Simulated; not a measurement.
# Ho4Ge4Ir4, r2SCAN: a self-consistent calculation at fixed positions

Program: an electronic-structure code (development build), plane waves with its own PAW datasets. The cell is a known structure type with other elements put in, at an estimated volume. It was generated, and needn't be a real material.

## Input

Lengths are in Å, energies in eV and positions fractional. Keys for the starting density, mixing and convergence are left out.

```yaml
crystal:
  lattice:
    - [6.82375834, 0.0, 0.0]
    - [0.0, 4.28639279, 0.0]
    - [0.0, 0.0, 7.69893232]
  atoms:
    - { symbol: Ho, position: [0.99007, 0.25, 0.68997] }
    - { symbol: Ho, position: [0.50993, 0.75, 0.18997] }
    - { symbol: Ho, position: [0.49007, 0.25, 0.81003] }
    - { symbol: Ho, position: [0.00993, 0.75, 0.31003] }
    - { symbol: Ge, position: [0.2106, 0.25, 0.1148] }
    - { symbol: Ge, position: [0.2894, 0.75, 0.6148] }
    - { symbol: Ge, position: [0.7106, 0.25, 0.3852] }
    - { symbol: Ge, position: [0.7894, 0.75, 0.8852] }
    - { symbol: Ir, position: [0.33885, 0.25, 0.43805] }
    - { symbol: Ir, position: [0.16115, 0.75, 0.93805] }
    - { symbol: Ir, position: [0.83885, 0.25, 0.06195] }
    - { symbol: Ir, position: [0.66115, 0.75, 0.56195] }
kpoints:
  mp_grid: { grid: [3, 4, 3], shift: [0.0, 0.0, 0.5] }
magnetization:
  spin_polarized: false
scf:
  occupations: { method: fermi_dirac }
hamiltonian:
  pseudopotentials: { kind: paw }
  xc: r2scan
basis:
  ecutwfc: 500
```

## Result

- Free energy: -110329.1685 eV per cell, -9194.0974 eV per atom (its zero depends on the PAW datasets)
- Energy extrapolated to zero smearing: -110328.4105 eV per cell
- Valence electrons: 208
- k-points at the start of the run: 12
- Spin: not polarised

Electrons near each atom are the smooth valence density's integral over a sphere (radii in Å: Ho 1.40, Ge 1.40, Ir 1.40). The spheres may overlap, only waves up to 11 Å⁻¹ are summed, and the values aren't ionic charges.

| Atom | Electrons |
|---|---|
| Ho 1 | 18.97 |
| Ho 2 | 18.97 |
| Ho 3 | 18.97 |
| Ho 4 | 18.97 |
| Ge 5 | 13.27 |
| Ge 6 | 13.27 |
| Ge 7 | 13.27 |
| Ge 8 | 13.27 |
| Ir 9 | 16.09 |
| Ir 10 | 16.09 |
| Ir 11 | 16.09 |
| Ir 12 | 16.09 |

Long-wave Fourier components of the smooth valence density, as its integral over the cell times exp(-iG·r), in electrons:

| h k l | d, Å | Re | Im |
|---|---|---|---|
| 1 0 1 | 5.107 | 10.6 | 0.00 |
| 1 0 -1 | 5.107 | 10.6 | 0.00 |
| 0 0 2 | 3.849 | -5.31 | 0.00 |
| 0 1 1 | 3.745 | 10.6 | 0.00 |
| 0 1 -1 | 3.745 | -10.6 | 0.00 |
| 2 0 0 | 3.412 | 1.86 | 0.00 |
| 1 0 2 | 3.353 | -10.7 | 0.00 |
| 1 0 -2 | 3.353 | 10.7 | 0.00 |
| 1 1 1 | 3.283 | 3.25 | 0.00 |
| 1 1 -1 | 3.283 | 3.25 | 0.00 |
| 1 -1 1 | 3.283 | -3.25 | 0.00 |
| 1 -1 -1 | 3.283 | -3.25 | 0.00 |
| 2 0 1 | 3.119 | -4.80 | 0.00 |
| 2 0 -1 | 3.119 | 4.80 | 0.00 |

This state isn't known to be the ground state.
